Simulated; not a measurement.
# PdTmIn, r2SCAN: a self-consistent calculation at fixed positions

Program: an electronic-structure code (development build), plane waves with its own PAW datasets. The cell is a known structure type with other elements put in, then strained and with its atoms displaced. It was generated, and needn't be a real material.

## Input

Lengths are in Å, energies in eV and positions fractional. Keys for the starting density, mixing and convergence are left out.

```yaml
crystal:
  lattice:
    - [0.006213, 3.20378, 3.21995]
    - [3.151244, -0.02884, 3.255003]
    - [3.174448, 3.262037, -0.052044]
  atoms:
    - { symbol: Pd, position: [0.275871, 0.290462, 0.225533] }
    - { symbol: Tm, position: [0.574844, 0.47067, 0.514492] }
    - { symbol: In, position: [0.962449, 0.973531, 0.01189] }
kpoints:
  mp_grid: { grid: [5, 5, 5], shift: [0.5, 0.5, 0.5] }
magnetization:
  spin_polarized: false
scf:
  occupations: { method: fermi_dirac }
  lower_state_search: standard
hamiltonian:
  pseudopotentials: { kind: paw }
  xc: r2scan
basis:
  ecutwfc: 500
```

## Result

- Free energy: -25520.7312 eV per cell, -8506.9104 eV per atom (its zero depends on the PAW datasets)
- Energy extrapolated to zero smearing: -25520.5734 eV per cell
- Valence electrons: 54
- k-points at the start of the run: 63
- Spin: not polarised

Electrons near each atom are the smooth valence density's integral over a sphere (radii in Å: Pd 1.40, Tm 1.40, In 1.40). The spheres may overlap, only waves up to 11 Å⁻¹ are summed, and the values aren't ionic charges.

| Atom | Electrons |
|---|---|
| Pd 1 | 17.62 |
| Tm 2 | 21.01 |
| In 3 | 11.70 |

Long-wave Fourier components of the smooth valence density, as its integral over the cell times exp(-iG·r), in electrons:

| h k l | d, Å | Re | Im |
|---|---|---|---|
| 0 0 1 | 3.772 | -6.52 | -12.5 |
| 0 1 0 | 3.735 | -11.9 | -14.8 |
| 1 1 1 | 3.693 | -4.35 | 22.3 |
| 1 0 0 | 3.683 | -9.15 | -3.24 |
| 1 1 0 | 3.263 | 11.9 | 3.57 |
| 1 0 1 | 3.246 | 9.50 | -7.34 |
| 0 1 1 | 3.160 | 11.9 | 3.46 |
| 0 1 -1 | 2.333 | 26.8 | 1.41 |
| 1 0 -1 | 2.276 | 25.8 | -5.86 |
| 1 1 2 | 2.275 | 25.9 | -5.46 |
| 2 1 1 | 2.271 | 21.4 | -10.4 |
| 1 2 1 | 2.264 | 25.4 | -4.18 |
| 1 -1 0 | 2.254 | 24.5 | -6.73 |
| 1 1 -1 | 1.980 | -11.1 | -1.70 |

This state isn't known to be the ground state.
